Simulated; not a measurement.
# La2Ni2Mg4, r2SCAN: a self-consistent calculation at fixed positions

Program: an electronic-structure code (development build), plane waves with its own PAW datasets. The cell is a slab in vacuum. It was generated, and needn't be a real material.

## Input

Lengths are in Å, energies in eV and positions fractional. Keys for the starting density, mixing and convergence are left out.

```yaml
crystal:
  lattice:
    - [8.337598, 0.0, 0.0]
    - [-0.249674, 5.545618, 0.0]
    - [0.0, 0.0, 20.21081391]
  atoms:
    - { symbol: La, position: [0.275564, 0.359187, 0.57943307] }
    - { symbol: La, position: [0.742029, 0.874507, 0.42056693] }
    - { symbol: Ni, position: [0.225345, 0.594098, 0.44247556] }
    - { symbol: Ni, position: [0.75362, 0.662101, 0.55898156] }
    - { symbol: Mg, position: [0.059704, 0.861573, 0.53855447] }
    - { symbol: Mg, position: [0.566868, 0.411662, 0.45686397] }
    - { symbol: Mg, position: [0.96687, 0.411991, 0.47248262] }
    - { symbol: Mg, position: [0.492543, 0.833069, 0.539116] }
kpoints:
  mp_grid: { grid: [2, 3, 1], shift: [0.0, 0.5, 0.0] }
magnetization:
  spin_polarized: false
scf:
  occupations: { method: fermi_dirac }
  lower_state_search: "off"
hamiltonian:
  pseudopotentials: { kind: paw }
  xc: r2scan
efield:
  axis: 3
  dipole_correction: true
basis:
  ecutwfc: 500
```

## Result

- Free energy: -31918.4317 eV per cell, -3989.8040 eV per atom (its zero depends on the PAW datasets)
- Energy extrapolated to zero smearing: -31918.3120 eV per cell
- Valence electrons: 98
- k-points at the start of the run: 4
- Spin: not polarised

Electrons near each atom are the smooth valence density's integral over a sphere (radii in Å: La 1.40, Ni 1.38, Mg 1.40). The spheres may overlap, only waves up to 11 Å⁻¹ are summed, and the values aren't ionic charges.

| Atom | Electrons |
|---|---|
| La 1 | 8.14 |
| La 2 | 8.17 |
| Ni 3 | 17.21 |
| Ni 4 | 17.27 |
| Mg 5 | 8.84 |
| Mg 6 | 8.88 |
| Mg 7 | 8.93 |
| Mg 8 | 8.94 |

Long-wave Fourier components of the smooth valence density, as the integral over the cell of the density times exp(-iG·r), in electrons:

| h k l | d, Å | Re | Im |
|---|---|---|---|
| 0 0 1 | 20.211 | -90.7 | 0.58 |
| 0 0 2 | 10.105 | 71.2 | -1.02 |
| 1 0 0 | 8.329 | 1.10 | 2.21 |
| 1 0 1 | 7.701 | -2.95 | -2.79 |
| 1 0 -1 | 7.701 | 0.26 | -1.31 |
| 0 0 3 | 6.737 | -44.9 | 1.24 |
| 1 0 2 | 6.427 | 6.30 | 2.93 |
| 1 0 -2 | 6.427 | -2.35 | 0.29 |
| 0 1 0 | 5.546 | -26.7 | 27.9 |
| 0 1 1 | 5.348 | 22.9 | -23.2 |
| 0 1 -1 | 5.348 | 27.3 | -28.8 |
| 1 0 3 | 5.238 | -11.0 | -2.66 |
| 1 0 -3 | 5.238 | 5.56 | 0.64 |
| 0 0 4 | 5.053 | 18.1 | -1.21 |

This state isn't known to be the ground state. Spin polarisation was switched off, and a magnetic state may lie much lower.
